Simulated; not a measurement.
# Cu4S8Dy4, r2SCAN: a self-consistent calculation at fixed positions

Program: an electronic-structure code (development build), plane waves with its own PAW datasets. The cell is a known structure type with other elements put in, at an estimated volume. It was generated, and needn't be a real material.

## Input

Lengths are in Å, energies in eV and positions fractional. Keys for the starting density, mixing and convergence are left out.

```yaml
crystal:
  lattice:
    - [13.616154, 0.0, 0.0]
    - [0.0, 4.046741, 0.0]
    - [0.0, 0.0, 6.44224]
  atoms:
    - { symbol: Cu, position: [0.4454, 0.25, 0.3923] }
    - { symbol: Cu, position: [0.0546, 0.75, 0.8923] }
    - { symbol: Cu, position: [0.9454, 0.25, 0.1077] }
    - { symbol: Cu, position: [0.5546, 0.75, 0.6077] }
    - { symbol: S, position: [0.2906, 0.25, 0.2261] }
    - { symbol: S, position: [0.2094, 0.75, 0.7261] }
    - { symbol: S, position: [0.7906, 0.25, 0.2739] }
    - { symbol: S, position: [0.7094, 0.75, 0.7739] }
    - { symbol: Dy, position: [0.13481, 0.25, 0.49404] }
    - { symbol: Dy, position: [0.36519, 0.75, 0.99404] }
    - { symbol: Dy, position: [0.63481, 0.25, 0.00596] }
    - { symbol: Dy, position: [0.86519, 0.75, 0.50596] }
    - { symbol: S, position: [0.4616, 0.25, 0.763] }
    - { symbol: S, position: [0.0384, 0.75, 0.263] }
    - { symbol: S, position: [0.9616, 0.25, 0.737] }
    - { symbol: S, position: [0.5384, 0.75, 0.237] }
kpoints:
  mp_grid: { grid: [2, 5, 3], shift: [0.5, 0.0, 0.5] }
magnetization:
  spin_polarized: false
scf:
  occupations: { method: fermi_dirac }
hamiltonian:
  pseudopotentials: { kind: paw }
  xc: r2scan
basis:
  ecutwfc: 500
```

## Result

- Free energy: -76249.1085 eV per cell, -4765.5693 eV per atom (its zero depends on the PAW datasets)
- Energy extrapolated to zero smearing: -76248.5830 eV per cell
- Valence electrons: 204
- k-points at the start of the run: 15 (the crystal's symmetry wasn't imposed)
- Spin: not polarised

Electrons near each atom are the smooth valence density's integral over a sphere (radii in Å: Cu 1.40, S 1.32, Dy 1.40). The spheres may overlap, only waves up to 11 Å⁻¹ are summed, and the values aren't ionic charges.

| Atom | Electrons |
|---|---|
| Cu 1 | 18.37 |
| Cu 2 | 18.37 |
| Cu 3 | 18.37 |
| Cu 4 | 18.37 |
| S 5 | 5.43 |
| S 6 | 5.43 |
| S 7 | 5.43 |
| S 8 | 5.43 |
| Dy 9 | 17.77 |
| Dy 10 | 17.77 |
| Dy 11 | 17.77 |
| Dy 12 | 17.77 |
| S 13 | 5.41 |
| S 14 | 5.41 |
| S 15 | 5.41 |
| S 16 | 5.41 |

Long-wave Fourier components of the smooth valence density, as the integral over the cell of the density times exp(-iG·r), in electrons:

| h k l | d, Å | Re | Im |
|---|---|---|---|
| 2 0 0 | 6.808 | 46.6 | 0.00 |
| 1 0 1 | 5.823 | 3.87 | 0.00 |
| 1 0 -1 | 5.823 | 3.87 | 0.00 |
| 2 0 1 | 4.679 | 24.8 | 0.00 |
| 2 0 -1 | 4.679 | -24.8 | 0.00 |
| 3 0 1 | 3.710 | 73.0 | 0.00 |
| 3 0 -1 | 3.710 | 73.0 | 0.00 |
| 2 1 0 | 3.479 | -2.98 | 0.00 |
| 2 -1 0 | 3.479 | 2.98 | 0.00 |
| 0 1 1 | 3.427 | -40.4 | 0.00 |
| 0 1 -1 | 3.427 | 40.4 | 0.00 |
| 4 0 0 | 3.404 | -26.8 | 0.00 |
| 1 1 1 | 3.323 | 54.1 | 0.00 |
| 1 1 -1 | 3.323 | 54.1 | 0.00 |

This state isn't known to be the ground state. Spin polarisation was switched off, and a magnetic state may lie much lower.
